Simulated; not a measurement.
# Si4H4B, B3LYP5: a self-consistent calculation at fixed positions

Program: an electronic-structure code (development build), plane waves with its own PAW datasets. The cell is a crystal's, with a point defect. It was generated, and needn't be a real material.

## Input

Lengths are in Å, energies in eV and positions fractional. Keys for the starting density, mixing and convergence are left out.

```yaml
crystal:
  lattice:
    - [5.803905, 3.361634, 0.032285]
    - [-1.920669, 3.337444, -0.014253]
    - [0.032808, -0.004263, 5.462435]
  atoms:
    - { symbol: Si, position: [0.178127, 0.486575, 0.095254] }
    - { symbol: Si, position: [0.656567, 0.986636, 0.081018] }
    - { symbol: Si, position: [0.34334, 0.977466, 0.925416] }
    - { symbol: Si, position: [0.839859, 0.472482, 0.912417] }
    - { symbol: H, position: [0.153125, 0.486638, 0.33584] }
    - { symbol: H, position: [0.657445, 0.9728, 0.353243] }
    - { symbol: H, position: [0.302872, 0.0141, 0.677697] }
    - { symbol: H, position: [0.827788, 0.517071, 0.648313] }
    - { symbol: B, position: [0.435485, 0.478064, 0.514357] }
kpoints:
  mp_grid: { grid: [2, 3, 2], shift: [0, 0, 0] }
magnetization:
  spin_polarized: false
scf:
  occupations: { method: fermi_dirac }
hamiltonian:
  pseudopotentials: { kind: paw }
  xc: b3lyp5
total_charge: 1
basis:
  ecutwfc: 420
```

## Result

The hybrid ran on the mesh above. Its free energy and density were then corrected to a 3×5×4 mesh, by adding the change that a BLYP run showed between the two meshes.

- Free energy: -2770.5346 eV per cell, -307.8372 eV per atom (its zero depends on the PAW datasets)
- Valence electrons: 22
- k-points at the start of the run: 8
- Spin: not polarised

Electrons near each atom are the smooth valence density's integral over a sphere (radii in Å: Si 1.40, H 0.66, B 1.15). The spheres may overlap, only waves up to 11 Å⁻¹ are summed, and the values aren't ionic charges.

| Atom | Electrons |
|---|---|
| Si 1 | 3.65 |
| Si 2 | 3.54 |
| Si 3 | 3.72 |
| Si 4 | 3.42 |
| H 5 | 0.81 |
| H 6 | 0.70 |
| H 7 | 0.77 |
| H 8 | 0.72 |
| B 9 | 1.80 |

Long-wave Fourier components of the smooth valence density, as its integral over the cell times exp(-iG·r), in electrons:

| h k l | d, Å | Re | Im |
|---|---|---|---|
| 1 0 0 | 6.707 | -2.40 | -1.09 |
| 0 0 1 | 5.462 | 5.32 | 0.01 |
| 1 0 1 | 4.255 | 0.92 | 0.38 |
| 1 0 -1 | 4.215 | 1.27 | 0.39 |
| 0 1 0 | 3.851 | -1.58 | -0.17 |
| 2 0 0 | 3.353 | -3.23 | 0.80 |
| 1 1 0 | 3.343 | -3.34 | 0.24 |
| 1 -1 0 | 3.335 | -2.92 | 0.69 |
| 0 1 -1 | 3.158 | 1.32 | 0.03 |
| 0 1 1 | 3.136 | 1.42 | 0.13 |
| 2 0 1 | 2.870 | -5.11 | -0.62 |
| 1 -1 1 | 2.861 | 1.41 | 0.00 |
| 1 1 -1 | 2.854 | -5.04 | -1.10 |
| 1 1 1 | 2.850 | 1.75 | -0.21 |

This state isn't known to be the ground state.
